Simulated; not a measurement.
# K2PbB2O8, a composed functional: a self-consistent calculation at fixed positions

Program: an electronic-structure code (development build), plane waves with its own PAW datasets. The cell is a known structure type with other elements put in, then strained and with its atoms displaced. It was generated, and needn't be a real material.

## Input

Lengths are in Å, energies in eV and positions fractional. Keys for the starting density, mixing and convergence are left out.

```yaml
crystal:
  lattice:
    - [2.632993, 4.634305, -0.041995]
    - [-2.761157, 4.7083, 0.152429]
    - [-0.203259, -3.033532, 6.62806]
  atoms:
    - { symbol: K, position: [0.796758, 0.788283, 0.406492] }
    - { symbol: K, position: [0.241482, 0.190434, 0.612017] }
    - { symbol: Pb, position: [0.008527, 0.964228, 0.985634] }
    - { symbol: B, position: [0.422914, 0.392167, 0.206801] }
    - { symbol: B, position: [0.58037, 0.59771, 0.780726] }
    - { symbol: O, position: [0.315207, 0.356228, 0.015141] }
    - { symbol: O, position: [0.673512, 0.68656, 0.999537] }
    - { symbol: O, position: [0.721026, 0.270118, 0.277478] }
    - { symbol: O, position: [0.300555, 0.693608, 0.274919] }
    - { symbol: O, position: [0.301254, 0.272037, 0.310003] }
    - { symbol: O, position: [0.718731, 0.711739, 0.706954] }
    - { symbol: O, position: [0.721731, 0.252927, 0.719698] }
    - { symbol: O, position: [0.239665, 0.748478, 0.703448] }
kpoints:
  mp_grid: { grid: [4, 4, 3], shift: [0.0, 0.5, 0.0] }
magnetization:
  spin_polarized: false
scf:
  occupations: { method: methfessel_paxton, width: 0.1998 }
  lower_state_search: "off"
hamiltonian:
  pseudopotentials: { kind: paw }
  xc: { exchange: { rpbe: 0.57, pbe: 0.43 }, correlation: lyp }
basis:
  ecutwfc: 420
```

## Result

- Free energy: -19842.7272 eV per cell, -1526.3636 eV per atom (its zero depends on the PAW datasets)
- Energy extrapolated to zero smearing: -19842.7125 eV per cell
- Valence electrons: 86
- k-points at the start of the run: 24
- Spin: not polarised

Electrons near each atom are the smooth valence density's integral over a sphere (radii in Å: K 1.40, Pb 1.40, B 1.15, O 0.95). The spheres may overlap, only waves up to 11 Å⁻¹ are summed, and the values aren't ionic charges.

| Atom | Electrons |
|---|---|
| K 1 | 7.93 |
| K 2 | 7.93 |
| Pb 3 | 11.67 |
| B 4 | 6.28 |
| B 5 | 4.51 |
| O 6 | 5.76 |
| O 7 | 5.57 |
| O 8 | 5.71 |
| O 9 | 5.62 |
| O 10 | 5.49 |
| O 11 | 5.62 |
| O 12 | 5.54 |
| O 13 | 5.62 |

Long-wave Fourier components of the smooth valence density, as its integral over the cell times exp(-iG·r), in electrons:

| h k l | d, Å | Re | Im |
|---|---|---|---|
| 0 0 1 | 6.650 | 3.63 | 1.33 |
| 0 1 0 | 4.669 | 0.95 | 2.77 |
| 1 1 -1 | 4.524 | 1.62 | 1.06 |
| 1 0 0 | 4.443 | -1.42 | -0.67 |
| 1 0 -1 | 4.269 | 7.75 | -2.84 |
| 1 1 0 | 4.266 | 5.08 | 4.69 |
| 0 1 -1 | 4.146 | 6.39 | -1.24 |
| 0 1 1 | 3.562 | -3.78 | 5.26 |
| 1 1 -2 | 3.371 | -6.20 | 0.99 |
| 0 0 2 | 3.325 | -6.91 | -0.54 |
| 1 0 1 | 3.303 | -0.48 | 2.45 |
| 1 0 -2 | 3.096 | 17.4 | -2.52 |
| 1 1 1 | 3.068 | 17.2 | 0.69 |
| 0 1 -2 | 2.940 | 12.8 | 2.73 |

This state isn't known to be the ground state.
